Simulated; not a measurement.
# S2CBrH3, PBE0: a self-consistent calculation at fixed positions

Program: an electronic-structure code (development build), plane waves with its own PAW datasets. The system is an isolated atom, molecule or cluster in a periodic box.

## Input

Lengths are in Å, energies in eV and positions fractional. Keys for the starting density, mixing and convergence are left out.

```yaml
crystal:
  lattice:
    - [13.710062, 0.0, 0.0]
    - [0.0, 14.484692, 0.0]
    - [0.0, 0.0, 12.707822]
  atoms:
    - { symbol: S, position: [0.540434767, 0.367496047, 0.517057694] }
    - { symbol: S, position: [0.561089428, 0.480327198, 0.418881146] }
    - { symbol: C, position: [0.567949138, 0.569669448, 0.517930199] }
    - { symbol: Br, position: [0.38825989, 0.401646358, 0.565236508] }
    - { symbol: H, position: [0.598100249, 0.632503953, 0.484611293] }
    - { symbol: H, position: [0.494205489, 0.582651757, 0.546124097] }
    - { symbol: H, position: [0.61174011, 0.545752491, 0.581118854] }
kpoints:
  mp_grid: { grid: [1, 1, 1], shift: [0, 0, 0] }
magnetization:
  spin_polarized: false
scf:
  occupations: { method: fermi_dirac }
hamiltonian:
  pseudopotentials: { kind: paw }
  xc: pbe0
basis:
  ecutwfc: 420
```

## Result

- Free energy: -4889.6112 eV per cell, -698.5159 eV per atom (its zero depends on the PAW datasets)
- Valence electrons: 26
- k-points at the start of the run: 1
- Spin: not polarised

Electrons near each atom are the smooth valence density's integral over a sphere (radii in Å: S 1.32, C 1.06, Br 1.40, H 0.66). The spheres may overlap, only waves up to 11 Å⁻¹ are summed, and the values aren't ionic charges.

| Atom | Electrons |
|---|---|
| S 1 | 5.35 |
| S 2 | 5.57 |
| C 3 | 4.56 |
| Br 4 | 6.08 |
| H 5 | 0.88 |
| H 6 | 0.88 |
| H 7 | 0.91 |

Long-wave Fourier components of the smooth valence density, as its integral over the cell times exp(-iG·r), in electrons:

| h k l | d, Å | Re | Im |
|---|---|---|---|
| 0 1 0 | 14.485 | -21.1 | -5.87 |
| 1 0 0 | 13.710 | -22.1 | 1.96 |
| 0 0 1 | 12.708 | -23.3 | 1.53 |
| 1 1 0 | 9.957 | 15.6 | 2.88 |
| 1 -1 0 | 9.957 | 20.3 | -6.74 |
| 0 1 1 | 9.553 | 20.0 | 4.36 |
| 0 1 -1 | 9.553 | 17.7 | 5.91 |
| 1 0 1 | 9.320 | 22.0 | -2.88 |
| 1 0 -1 | 9.320 | 17.8 | -0.98 |
| 1 1 1 | 7.838 | -16.5 | -3.08 |
| 1 1 -1 | 7.838 | -11.4 | -1.71 |
| 1 -1 1 | 7.838 | -19.0 | 7.48 |
| 1 -1 -1 | 7.838 | -17.2 | 4.65 |
| 0 2 0 | 7.242 | 10.0 | 7.17 |

This state isn't known to be the ground state.
